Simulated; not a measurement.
# NiPr, r2SCAN: a self-consistent calculation at fixed positions

Program: an electronic-structure code (development build), plane waves with its own PAW datasets. The cell is a known structure type with other elements put in, then strained and with its atoms displaced. It was generated, and needn't be a real material.

## Input

Lengths are in Å, energies in eV and positions fractional. Keys for the starting density, mixing and convergence are left out.

```yaml
crystal:
  lattice:
    - [3.327363, 0.004026, 0.001672]
    - [0.004026, 3.404314, 0.033777]
    - [0.001745, 0.035261, 3.54821]
  atoms:
    - { symbol: Ni, position: [0.01501, 0.061341, 0.921972] }
    - { symbol: Pr, position: [0.545649, 0.553579, 0.499161] }
kpoints:
  mp_grid: { grid: [5, 5, 5], shift: [0.0, 0.5, 0.5] }
magnetization:
  spin_polarized: false
scf:
  occupations: { method: fermi_dirac }
  lower_state_search: standard
hamiltonian:
  pseudopotentials: { kind: paw }
  xc: r2scan
basis:
  ecutwfc: 500
```

## Result

- Free energy: -12793.0899 eV per cell, -6396.5449 eV per atom (its zero depends on the PAW datasets)
- Energy extrapolated to zero smearing: -12792.9397 eV per cell
- Valence electrons: 31
- k-points at the start of the run: 63
- Spin: not polarised

Electrons near each atom are the smooth valence density's integral over a sphere (radii in Å: Ni 1.38, Pr 1.40). The spheres may overlap, only waves up to 11 Å⁻¹ are summed, and the values aren't ionic charges.

| Atom | Electrons |
|---|---|
| Ni 1 | 17.62 |
| Pr 2 | 10.55 |

Long-wave Fourier components of the smooth valence density, as its integral over the cell times exp(-iG·r), in electrons:

| h k l | d, Å | Re | Im |
|---|---|---|---|
| 0 0 1 | 3.548 | 6.07 | 6.93 |
| 0 1 0 | 3.404 | 7.22 | -3.28 |
| 1 0 0 | 3.327 | 8.16 | 0.47 |
| 0 1 1 | 2.481 | 16.0 | -0.02 |
| 0 1 -1 | 2.432 | 11.4 | -10.6 |
| 1 0 1 | 2.428 | 14.8 | 3.61 |
| 1 0 -1 | 2.426 | 13.8 | -7.78 |
| 1 1 0 | 2.382 | 13.6 | -7.67 |
| 1 -1 0 | 2.377 | 15.1 | 3.61 |
| 1 1 1 | 1.991 | 8.41 | 1.53 |
| 1 -1 -1 | 1.987 | 7.76 | -2.17 |
| 1 1 -1 | 1.964 | 3.92 | -7.11 |
| 1 -1 1 | 1.962 | 4.96 | 7.10 |
| 0 0 2 | 1.774 | 6.66 | 7.84 |

This state isn't known to be the ground state.
